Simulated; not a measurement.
# Ta2O5, r2SCAN with spin-orbit coupling: a self-consistent calculation at fixed positions

Program: an electronic-structure code (development build), plane waves with its own PAW datasets. The cell is strained, with displaced atoms. It was generated, and needn't be a real material.

## Input

Lengths are in Å, energies in eV and positions fractional. Keys for the starting density, mixing and convergence are left out.

```yaml
crystal:
  lattice:
    - [2.63868505, 2.392878, -0.01239633]
    - [2.59348315, -2.34261542, 0.02589767]
    - [1.81629017, 0.06290045, -5.47225481]
  atoms:
    - { symbol: Ta, position: [0.22717701, 0.21518571, 0.73078175] }
    - { symbol: Ta, position: [0.78825222, 0.7841595, 0.26823167] }
    - { symbol: O, position: [0.35118791, 0.02219148, 0.07679429] }
    - { symbol: O, position: [0.97871466, 0.64854428, 0.93251232] }
    - { symbol: O, position: [0.75666865, 0.41650705, 0.68031545] }
    - { symbol: O, position: [0.59417301, 0.22574787, 0.31938159] }
    - { symbol: O, position: [0.19620877, 0.78965737, 0.50760243] }
kpoints:
  mp_grid: { grid: [5, 5, 4], shift: [0.0, 0.0, 0.5] }
magnetization:
  noncollinear: true
  spin_orbit: true
scf:
  occupations: { method: methfessel_paxton, width: 0.0791 }
hamiltonian:
  pseudopotentials: { kind: paw_fr }
  xc: r2scan
basis:
  ecutwfc: 500
```

## Result

- Free energy: -22685.8105 eV per cell, -3240.8301 eV per atom (its zero depends on the PAW datasets)
- Energy extrapolated to zero smearing: -22685.8105 eV per cell
- Valence electrons: 56
- k-points at the start of the run: 50
- Spin: spinor wavefunctions, with every site's spin moment under 0.01 μB

Electrons near each atom are the smooth valence density's integral over a sphere (radii in Å: Ta 1.40, O 0.95). The spheres may overlap, only waves up to 11 Å⁻¹ are summed, and the values aren't ionic charges.

| Atom | Electrons |
|---|---|
| Ta 1 | 11.71 |
| Ta 2 | 12.10 |
| O 3 | 5.80 |
| O 4 | 5.82 |
| O 5 | 5.95 |
| O 6 | 6.07 |
| O 7 | 5.85 |

Long-wave Fourier components of the smooth valence density, as its integral over the cell times exp(-iG·r), in electrons:

| h k l | d, Å | Re | Im |
|---|---|---|---|
| 0 0 1 | 5.476 | -2.51 | -0.04 |
| 1 0 0 | 3.450 | 2.50 | -0.42 |
| 0 1 0 | 3.406 | 2.77 | 0.76 |
| 1 0 1 | 3.277 | 11.4 | 4.96 |
| 0 1 1 | 3.196 | 10.6 | -6.23 |
| 0 0 2 | 2.738 | -7.13 | -0.80 |
| 0 1 -1 | 2.661 | -5.85 | 7.98 |
| 1 0 -1 | 2.658 | -6.29 | -7.01 |
| 1 1 1 | 2.587 | -1.40 | -0.01 |
| 1 1 0 | 2.485 | -7.23 | 0.89 |
| 1 0 2 | 2.433 | -1.74 | -6.90 |
| 0 1 2 | 2.382 | -1.95 | 7.27 |
| 1 -1 0 | 2.367 | -1.87 | -15.1 |
| 1 1 2 | 2.217 | -3.51 | -0.07 |

This state isn't known to be the ground state.
